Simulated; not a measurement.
# La3Mg3Tl3, PBE: a self-consistent calculation at fixed positions

Program: an electronic-structure code (development build), plane waves with its own PAW datasets. The cell is strained, with displaced atoms. It was generated, and needn't be a real material.

## Input

Lengths are in Å, energies in eV and positions fractional. Keys for the starting density, mixing and convergence are left out.

```yaml
crystal:
  lattice:
    - [8.027917, 0.120603, -0.066557]
    - [-3.909514, 6.759011, -0.007788]
    - [-0.040706, -0.029002, 4.832344]
  atoms:
    - { symbol: La, position: [0.441489, 0.982079, 0.034107] }
    - { symbol: La, position: [0.561668, 0.549187, 0.977379] }
    - { symbol: La, position: [0.026066, 0.420993, 0.980381] }
    - { symbol: Mg, position: [0.749154, 0.983947, 0.513229] }
    - { symbol: Mg, position: [0.253595, 0.242177, 0.442954] }
    - { symbol: Mg, position: [0.988768, 0.748393, 0.50901] }
    - { symbol: Tl, position: [0.950508, 0.997389, 0.974596] }
    - { symbol: Tl, position: [0.68187, 0.329777, 0.460202] }
    - { symbol: Tl, position: [0.345944, 0.673918, 0.50238] }
kpoints:
  mp_grid: { grid: [3, 3, 4], shift: [0.0, 0.0, 0.0] }
magnetization:
  spin_polarized: false
scf:
  occupations: { method: fermi_dirac }
  lower_state_search: "off"
hamiltonian:
  pseudopotentials: { kind: paw }
  xc: pbe
basis:
  ecutwfc: 420
```

## Result

- Free energy: -58856.7301 eV per cell, -6539.6367 eV per atom (its zero depends on the PAW datasets)
- Energy extrapolated to zero smearing: -58856.6624 eV per cell
- Valence electrons: 102
- k-points at the start of the run: 19
- Spin: not polarised

Electrons near each atom are the smooth valence density's integral over a sphere (radii in Å: La 1.40, Mg 1.40, Tl 1.40). The spheres may overlap, only waves up to 11 Å⁻¹ are summed, and the values aren't ionic charges.

| Atom | Electrons |
|---|---|
| La 1 | 8.18 |
| La 2 | 8.18 |
| La 3 | 8.18 |
| Mg 4 | 8.96 |
| Mg 5 | 8.83 |
| Mg 6 | 8.82 |
| Tl 7 | 11.43 |
| Tl 8 | 11.44 |
| Tl 9 | 11.48 |

Long-wave Fourier components of the smooth valence density, as its integral over the cell times exp(-iG·r), in electrons:

| h k l | d, Å | Re | Im |
|---|---|---|---|
| 1 0 0 | 7.008 | 0.77 | 3.88 |
| 1 -1 0 | 6.826 | 2.55 | 6.05 |
| 0 1 0 | 6.817 | 2.72 | 0.72 |
| 0 0 1 | 4.832 | -13.6 | -2.18 |
| 1 0 -1 | 4.016 | 6.88 | -3.55 |
| 2 -1 0 | 4.012 | 13.1 | -2.48 |
| 1 1 0 | 4.006 | 10.7 | 8.29 |
| 0 1 -1 | 3.964 | 9.06 | -2.10 |
| 1 -1 -1 | 3.959 | 8.20 | 2.45 |
| 1 0 1 | 3.941 | 1.93 | 4.13 |
| 1 -1 1 | 3.929 | 1.38 | 5.20 |
| 0 1 1 | 3.920 | -1.26 | -1.58 |
| 1 -2 0 | 3.904 | 11.7 | 9.06 |
| 2 0 0 | 3.504 | 2.76 | 5.75 |

This state isn't known to be the ground state.
